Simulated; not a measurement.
# Cr2SrS2, a composed functional: a self-consistent calculation at fixed positions

Program: an electronic-structure code (development build), plane waves with its own PAW datasets. The cell is a known structure type with other elements put in, at an estimated volume. It was generated, and needn't be a real material.

## Input

Lengths are in Å, energies in eV and positions fractional. Keys for the starting density, mixing and convergence are left out.

```yaml
crystal:
  lattice:
    - [2.02159589, 3.50150668, 0.0]
    - [-2.02159589, 3.50150668, 0.0]
    - [0.0, 0.0, 6.69384167]
  atoms:
    - { symbol: Cr, position: [0.3333, 0.3334, 0.37649], spin: 3.0 }
    - { symbol: Cr, position: [0.6667, 0.6666, 0.62351], spin: 3.0 }
    - { symbol: Sr, position: [0.0, 0.0, 0.0], spin: 0.0 }
    - { symbol: S, position: [0.3333, 0.3334, 0.7463], spin: 0.0 }
    - { symbol: S, position: [0.6667, 0.6666, 0.2537], spin: 0.0 }
kpoints:
  mp_grid: { grid: [5, 5, 3], shift: [0, 0, 0] }
magnetization:
  spin_polarized: true
scf:
  occupations: { method: methfessel_paxton, width: 0.1085 }
hamiltonian:
  pseudopotentials: { kind: paw }
  xc: { exchange: pbesol, correlation: pbesol, exx: { coeff: 0.144 } }
basis:
  ecutwfc: 420
```

## Result

- Free energy: -11989.7493 eV per cell, -2397.9499 eV per atom (its zero depends on the PAW datasets)
- Energy extrapolated to zero smearing: -11989.7493 eV per cell
- Valence electrons: 50
- k-points at the start of the run: 24
- Spin: collinear
- Total spin moment of the cell: about 0.0 μB

Electrons near each atom are the smooth valence density's integral over a sphere (radii in Å: Cr 1.40, Sr 1.40, S 1.32). The spheres may overlap, only waves up to 11 Å⁻¹ are summed, and the values aren't ionic charges. The spin moments are the program's own, from other spheres that don't overlap.

| Atom | Electrons | Spin moment, μB |
|---|---|---|
| Cr 1 | 13.29 | -3.58 |
| Cr 2 | 13.29 | 3.58 |
| Sr 3 | 8.17 | 0.00 |
| S 4 | 5.55 | 0.00 |
| S 5 | 5.55 | 0.00 |

Long-wave Fourier components of the smooth valence density, as its integral over the cell times exp(-iG·r), in electrons:

| h k l | d, Å | Re | Im |
|---|---|---|---|
| 0 0 1 | 6.694 | -10.2 | 0.00 |
| 0 1 0 | 3.502 | -8.18 | 0.00 |
| 1 0 0 | 3.502 | -8.17 | 0.00 |
| 1 1 0 | 3.502 | -8.17 | 0.00 |
| 0 0 2 | 3.347 | -0.56 | 0.00 |
| 0 1 1 | 3.103 | 4.91 | 0.00 |
| 0 1 -1 | 3.103 | 18.6 | 0.00 |
| 1 0 1 | 3.103 | 4.90 | 0.00 |
| 1 0 -1 | 3.103 | 18.6 | 0.00 |
| 1 1 1 | 3.103 | 18.6 | 0.00 |
| 1 1 -1 | 3.103 | 4.90 | 0.00 |
| 0 1 2 | 2.419 | 18.8 | 0.00 |
| 0 1 -2 | 2.419 | -8.94 | 0.00 |
| 1 0 2 | 2.419 | 18.8 | 0.00 |

This state isn't known to be the ground state.
